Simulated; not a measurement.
# TeIBi, PBE: a self-consistent calculation at fixed positions

Program: an electronic-structure code (development build), plane waves with its own PAW datasets. The cell is a slab in vacuum. It was generated, and needn't be a real material.

## Input

Lengths are in Å, energies in eV and positions fractional. Keys for the starting density, mixing and convergence are left out.

```yaml
crystal:
  lattice:
    - [4.449159, 0.0, 0.0]
    - [-0.008056, -6.982906, 0.0]
    - [0.0, 0.0, 13.523573]
  atoms:
    - { symbol: Te, position: [0.581154, 0.403004, 0.039902] }
    - { symbol: I, position: [0.033263, 0.735637, 0.131597] }
    - { symbol: Bi, position: [0.658931, 0.98816, 0.249056] }
kpoints:
  mp_grid: { grid: [4, 3, 1], shift: [0.0, 0.0, 0.0] }
magnetization:
  spin_polarized: false
scf:
  occupations: { method: fermi_dirac }
  lower_state_search: "off"
hamiltonian:
  pseudopotentials: { kind: paw }
  xc: pbe
basis:
  ecutwfc: 420
```

## Result

- Free energy: -26887.0614 eV per cell, -8962.3538 eV per atom (its zero depends on the PAW datasets)
- Energy extrapolated to zero smearing: -26886.9955 eV per cell
- Valence electrons: 48
- k-points at the start of the run: 7
- Spin: not polarised

Electrons near each atom are the smooth valence density's integral over a sphere (radii in Å: Te 1.40, I 1.40, Bi 1.40). The spheres may overlap, only waves up to 11 Å⁻¹ are summed, and the values aren't ionic charges.

| Atom | Electrons |
|---|---|
| Te 1 | 13.84 |
| I 2 | 14.94 |
| Bi 3 | 12.64 |

Long-wave Fourier components of the smooth valence density, as its integral over the cell times exp(-iG·r), in electrons:

| h k l | d, Å | Re | Im |
|---|---|---|---|
| 0 0 1 | 13.524 | 26.4 | -30.3 |
| 0 1 0 | 6.983 | -0.17 | 7.86 |
| 0 0 2 | 6.762 | -1.73 | -22.0 |
| 0 1 1 | 6.205 | -2.03 | -6.44 |
| 0 1 -1 | 6.205 | -21.5 | 10.9 |
| 0 1 2 | 4.858 | -10.3 | -2.30 |
| 0 1 -2 | 4.858 | -30.1 | -14.4 |
| 0 0 3 | 4.508 | -1.73 | -5.52 |
| 1 0 0 | 4.449 | -3.64 | 12.3 |
| 1 0 1 | 4.226 | 6.58 | 2.96 |
| 1 0 -1 | 4.226 | -9.86 | 4.85 |
| 0 1 3 | 3.787 | -3.78 | 2.51 |
| 0 1 -3 | 3.787 | -8.11 | -30.5 |
| 1 -1 0 | 3.754 | -3.28 | -12.8 |

This state isn't known to be the ground state.
